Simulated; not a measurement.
# GeSnTi2Co4, PBE: a self-consistent calculation at fixed positions

Program: an electronic-structure code (development build), plane waves with its own PAW datasets. The cell is a crystal's, with a point defect. It was generated, and needn't be a real material.

## Input

Lengths are in Å, energies in eV and positions fractional. Keys for the starting density, mixing and convergence are left out.

```yaml
crystal:
  lattice:
    - [-3.016488, 5.967816, 3.200613]
    - [3.012238, 0.078345, 3.039673]
    - [3.030874, 2.961246, 0.05971]
  atoms:
    - { symbol: Ge, position: [0.008877, 0.040376, 0.997127] }
    - { symbol: Sn, position: [0.47123, 0.512588, 0.054011] }
    - { symbol: Ti, position: [0.28525, 0.788542, 0.53837] }
    - { symbol: Ti, position: [0.783718, 0.286697, 0.43573] }
    - { symbol: Co, position: [0.126215, 0.422906, 0.19399] }
    - { symbol: Co, position: [0.596489, 0.968768, 0.196036] }
    - { symbol: Co, position: [0.404037, 0.104232, 0.76623] }
    - { symbol: Co, position: [0.832192, 0.63763, 0.744521] }
kpoints:
  mp_grid: { grid: [3, 5, 5], shift: [0.5, 0.0, 0.0] }
magnetization:
  spin_polarized: false
scf:
  occupations: { method: fermi_dirac }
  lower_state_search: "off"
hamiltonian:
  pseudopotentials: { kind: paw }
  xc: pbe
basis:
  ecutwfc: 420
```

## Result

- Free energy: -35823.2193 eV per cell, -4477.9024 eV per atom (its zero depends on the PAW datasets)
- Energy extrapolated to zero smearing: -35823.0811 eV per cell
- Valence electrons: 120
- k-points at the start of the run: 38
- Spin: not polarised

Electrons near each atom are the smooth valence density's integral over a sphere (radii in Å: Ge 1.40, Sn 1.40, Ti 1.40, Co 1.39). The spheres may overlap, only waves up to 11 Å⁻¹ are summed, and the values aren't ionic charges.

| Atom | Electrons |
|---|---|
| Ge 1 | 13.03 |
| Sn 2 | 12.98 |
| Ti 3 | 11.40 |
| Ti 4 | 11.16 |
| Co 5 | 17.02 |
| Co 6 | 17.10 |
| Co 7 | 17.23 |
| Co 8 | 16.83 |

Long-wave Fourier components of the smooth valence density, as its integral over the cell times exp(-iG·r), in electrons:

| h k l | d, Å | Re | Im |
|---|---|---|---|
| 1 0 0 | 7.056 | -6.72 | -0.38 |
| 0 1 1 | 3.655 | -7.64 | 0.31 |
| 0 1 0 | 3.606 | 4.36 | -3.59 |
| 1 0 1 | 3.540 | -1.13 | -4.51 |
| 2 0 0 | 3.528 | 6.71 | 7.12 |
| 1 1 1 | 3.525 | 5.97 | 0.93 |
| 0 0 1 | 3.432 | 13.8 | -2.55 |
| 1 -1 0 | 3.404 | -10.1 | 1.16 |
| 1 1 0 | 3.047 | -18.3 | -1.45 |
| 1 -1 -1 | 3.022 | -18.5 | -0.27 |
| 2 0 1 | 2.951 | -12.8 | -18.9 |
| 2 1 1 | 2.815 | 12.0 | 1.63 |
| 1 0 -1 | 2.772 | 2.26 | -2.40 |
| 2 -1 0 | 2.713 | 18.5 | 6.34 |

This state isn't known to be the ground state.
